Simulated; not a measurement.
# K2TeH6, B3LYP: a self-consistent calculation at fixed positions

Program: an electronic-structure code (development build), plane waves with its own PAW datasets. The cell is a known structure type with other elements put in, then strained and with its atoms displaced. It was generated, and needn't be a real material.

## Input

Lengths are in Å, energies in eV and positions fractional. Keys for the starting density, mixing and convergence are left out.

```yaml
crystal:
  lattice:
    - [0.136317, 4.423925, 4.290542]
    - [4.491525, 0.041299, 4.38556]
    - [4.428039, 4.455457, 0.104785]
  atoms:
    - { symbol: K, position: [0.229218, 0.252427, 0.222808] }
    - { symbol: K, position: [0.736948, 0.735288, 0.80355] }
    - { symbol: Te, position: [0.017877, 0.981206, 0.001421] }
    - { symbol: H, position: [0.695979, 0.260874, 0.317672] }
    - { symbol: H, position: [0.243982, 0.74259, 0.26006] }
    - { symbol: H, position: [0.255547, 0.728354, 0.757143] }
    - { symbol: H, position: [0.753786, 0.290582, 0.772634] }
    - { symbol: H, position: [0.215792, 0.269244, 0.782541] }
    - { symbol: H, position: [0.8075, 0.738642, 0.243811] }
kpoints:
  mp_grid: { grid: [2, 2, 2], shift: [0, 0, 0] }
magnetization:
  spin_polarized: false
scf:
  occupations: { method: gaussian, width: 0.0522 }
hamiltonian:
  pseudopotentials: { kind: paw }
  xc: b3lyp
total_charge: -1
basis:
  ecutwfc: 420
```

## Result

The hybrid ran on the mesh above. Its free energy and density were then corrected to a 4×4×4 mesh, by adding the change that a BLYP run showed between the two meshes.

- Free energy: -10171.1799 eV per cell, -1130.1311 eV per atom (its zero depends on the PAW datasets)
- Valence electrons: 41
- k-points at the start of the run: 8
- Spin: not polarised

Electrons near each atom are the smooth valence density's integral over a sphere (radii in Å: K 1.40, Te 1.40, H 0.66). The spheres may overlap, only waves up to 11 Å⁻¹ are summed, and the values aren't ionic charges.

| Atom | Electrons |
|---|---|
| K 1 | 7.83 |
| K 2 | 7.83 |
| Te 3 | 14.02 |
| H 4 | 0.58 |
| H 5 | 0.60 |
| H 6 | 0.59 |
| H 7 | 0.59 |
| H 8 | 0.62 |
| H 9 | 0.64 |

Long-wave Fourier components of the smooth valence density, as its integral over the cell times exp(-iG·r), in electrons:

| h k l | d, Å | Re | Im |
|---|---|---|---|
| 1 1 1 | 5.148 | 10.0 | -0.45 |
| 0 1 0 | 5.085 | 11.2 | 1.35 |
| 0 0 1 | 4.983 | 16.0 | -0.34 |
| 1 0 0 | 4.937 | 13.1 | -1.43 |
| 1 0 1 | 4.419 | 1.46 | -2.06 |
| 0 1 1 | 4.388 | 1.08 | 1.61 |
| 1 1 0 | 4.282 | 1.18 | -1.45 |
| 1 1 2 | 3.139 | 17.6 | 0.12 |
| 1 2 1 | 3.138 | 18.2 | 1.98 |
| 1 -1 0 | 3.088 | 18.0 | -1.87 |
| 2 1 1 | 3.078 | 18.0 | 1.40 |
| 0 1 -1 | 3.072 | 17.7 | 2.74 |
| 1 0 -1 | 2.997 | 17.7 | 0.50 |
| 1 2 2 | 2.689 | 12.9 | 0.70 |

This state isn't known to be the ground state.
